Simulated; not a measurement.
# Ho2Cl2O4H4, r2SCAN: a self-consistent calculation at fixed positions

Program: an electronic-structure code (development build), plane waves with its own PAW datasets. The cell matches entry 4315695 of the Crystallography Open Database, at 1.047 times its volume per atom.

## Input

Lengths are in Å, energies in eV and positions fractional. Keys for the starting density, mixing and convergence are left out.

```yaml
crystal:
  lattice:
    - [6.30964404, 0.0, 0.0]
    - [0.0, 3.67851008, 0.0]
    - [-1.9700095, 0.0, 6.42316563]
  atoms:
    - { symbol: Ho, position: [0.28667, 0.25, 0.11399] }
    - { symbol: Ho, position: [0.71333, 0.75, 0.88601] }
    - { symbol: Cl, position: [0.233, 0.75, 0.4283] }
    - { symbol: Cl, position: [0.767, 0.25, 0.5717] }
    - { symbol: O, position: [0.1046, 0.75, 0.9101] }
    - { symbol: O, position: [0.8954, 0.25, 0.0899] }
    - { symbol: H, position: [0.1276, 0.75, 0.7698] }
    - { symbol: H, position: [0.8724, 0.25, 0.2302] }
    - { symbol: O, position: [0.5498, 0.75, 0.163] }
    - { symbol: O, position: [0.4502, 0.25, 0.837] }
    - { symbol: H, position: [0.6611, 0.75, 0.303] }
    - { symbol: H, position: [0.3389, 0.25, 0.697] }
kpoints:
  mp_grid: { grid: [3, 5, 3], shift: [0.0, 0.0, 0.0] }
magnetization:
  spin_polarized: false
scf:
  occupations: { method: gaussian, width: 0.2892 }
  lower_state_search: standard
hamiltonian:
  pseudopotentials: { kind: paw }
  xc: r2scan
basis:
  ecutwfc: 500
```

## Result

- Free energy: -27176.1752 eV per cell, -2264.6813 eV per atom (its zero depends on the PAW datasets)
- Energy extrapolated to zero smearing: -27175.7410 eV per cell
- Valence electrons: 84
- k-points at the start of the run: 15
- Spin: not polarised

Electrons near each atom are the smooth valence density's integral over a sphere (radii in Å: Ho 1.40, Cl 1.28, O 0.95, H 0.66). The spheres may overlap, only waves up to 11 Å⁻¹ are summed, and the values aren't ionic charges.

| Atom | Electrons |
|---|---|
| Ho 1 | 18.71 |
| Ho 2 | 18.71 |
| Cl 3 | 6.24 |
| Cl 4 | 6.24 |
| O 5 | 5.87 |
| O 6 | 5.87 |
| H 7 | 0.98 |
| H 8 | 0.98 |
| O 9 | 5.86 |
| O 10 | 5.86 |
| H 11 | 0.98 |
| H 12 | 0.98 |

Long-wave Fourier components of the smooth valence density, as its integral over the cell times exp(-iG·r), in electrons:

| h k l | d, Å | Re | Im |
|---|---|---|---|
| 0 0 1 | 6.423 | 32.2 | 0.00 |
| 1 0 0 | 6.032 | -8.56 | 0.00 |
| 1 0 -1 | 5.228 | 13.7 | 0.00 |
| 1 0 1 | 3.868 | -20.1 | 0.00 |
| 1 0 -2 | 3.259 | 20.3 | 0.00 |
| 0 0 2 | 3.212 | 6.56 | 0.00 |
| 0 1 1 | 3.192 | -12.0 | 0.00 |
| 0 1 -1 | 3.192 | 12.0 | 0.00 |
| 1 1 0 | 3.141 | -16.7 | 0.00 |
| 1 -1 0 | 3.141 | 16.7 | 0.00 |
| 2 0 -1 | 3.103 | -13.7 | 0.00 |
| 2 0 0 | 3.016 | -21.8 | 0.00 |
| 1 1 -1 | 3.009 | -14.4 | 0.00 |
| 1 -1 -1 | 3.009 | 14.4 | 0.00 |

This state isn't known to be the ground state.
